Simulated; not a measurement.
# Ni2Sn2, a composed functional: a self-consistent calculation at fixed positions

Program: an electronic-structure code (development build), plane waves with its own PAW datasets. The cell is a crystal's, with a point defect. It was generated, and needn't be a real material.

## Input

Lengths are in Å, energies in eV and positions fractional. Keys for the starting density, mixing and convergence are left out.

```yaml
crystal:
  lattice:
    - [1.889356, 3.354042, 0.121637]
    - [-2.087103, 3.468211, 0.021075]
    - [0.127267, 0.104275, 5.029191]
  atoms:
    - { symbol: Ni, position: [0.052965, 0.970451, 0.008002], spin: 2.0 }
    - { symbol: Sn, position: [0.924665, 0.006147, 0.516543] }
    - { symbol: Sn, position: [0.347083, 0.283226, 0.21937] }
    - { symbol: Ni, position: [0.67033, 0.597998, 0.710764], spin: 2.0 }
kpoints:
  mp_grid: { grid: [5, 5, 4], shift: [0, 0, 0] }
magnetization:
  spin_polarized: true
scf:
  occupations: { method: fermi_dirac, width: 0.0136 }
hamiltonian:
  pseudopotentials: { kind: paw }
  xc:
    exchange: pbe
    correlation: pbe
    exx: { coeff: 0.243, omega: 0.103 }
basis:
  ecutwfc: 420
```

## Result

- Free energy: -23730.0979 eV per cell, -5932.5245 eV per atom (its zero depends on the PAW datasets)
- Energy extrapolated to zero smearing: -23730.0979 eV per cell
- Valence electrons: 64
- k-points at the start of the run: 51
- Spin: collinear
- Total spin moment of the cell: about 0.8 μB

Electrons near each atom are the smooth valence density's integral over a sphere (radii in Å: Ni 1.38, Sn 1.40). The spheres may overlap, only waves up to 11 Å⁻¹ are summed, and the values aren't ionic charges. The spin moments are the program's own, from other spheres that don't overlap.

| Atom | Electrons | Spin moment, μB |
|---|---|---|
| Ni 1 | 17.98 | -0.01 |
| Sn 2 | 12.78 | -0.02 |
| Sn 3 | 12.53 | 0.00 |
| Ni 4 | 17.64 | 0.88 |

Long-wave Fourier components of the smooth valence density, as the integral over the cell of the density times exp(-iG·r), in electrons:

| h k l | d, Å | Re | Im |
|---|---|---|---|
| 0 0 1 | 5.021 | 3.27 | 5.01 |
| 0 1 0 | 3.520 | 9.86 | 1.69 |
| 1 1 0 | 3.405 | 14.7 | -6.05 |
| 1 0 0 | 3.343 | 9.55 | 4.64 |
| 0 1 -1 | 2.915 | 22.7 | 8.30 |
| 1 1 1 | 2.877 | 23.5 | 2.87 |
| 1 0 1 | 2.871 | -11.8 | -13.8 |
| 0 1 1 | 2.850 | -6.96 | -9.33 |
| 1 1 -1 | 2.762 | -12.0 | -4.52 |
| 1 0 -1 | 2.702 | 23.9 | -9.77 |
| 0 0 2 | 2.510 | 1.83 | -11.2 |
| 1 0 2 | 2.074 | 25.5 | -3.74 |
| 0 1 -2 | 2.067 | 23.5 | -1.25 |
| 1 1 2 | 2.064 | 16.6 | 6.23 |

This state isn't known to be the ground state.
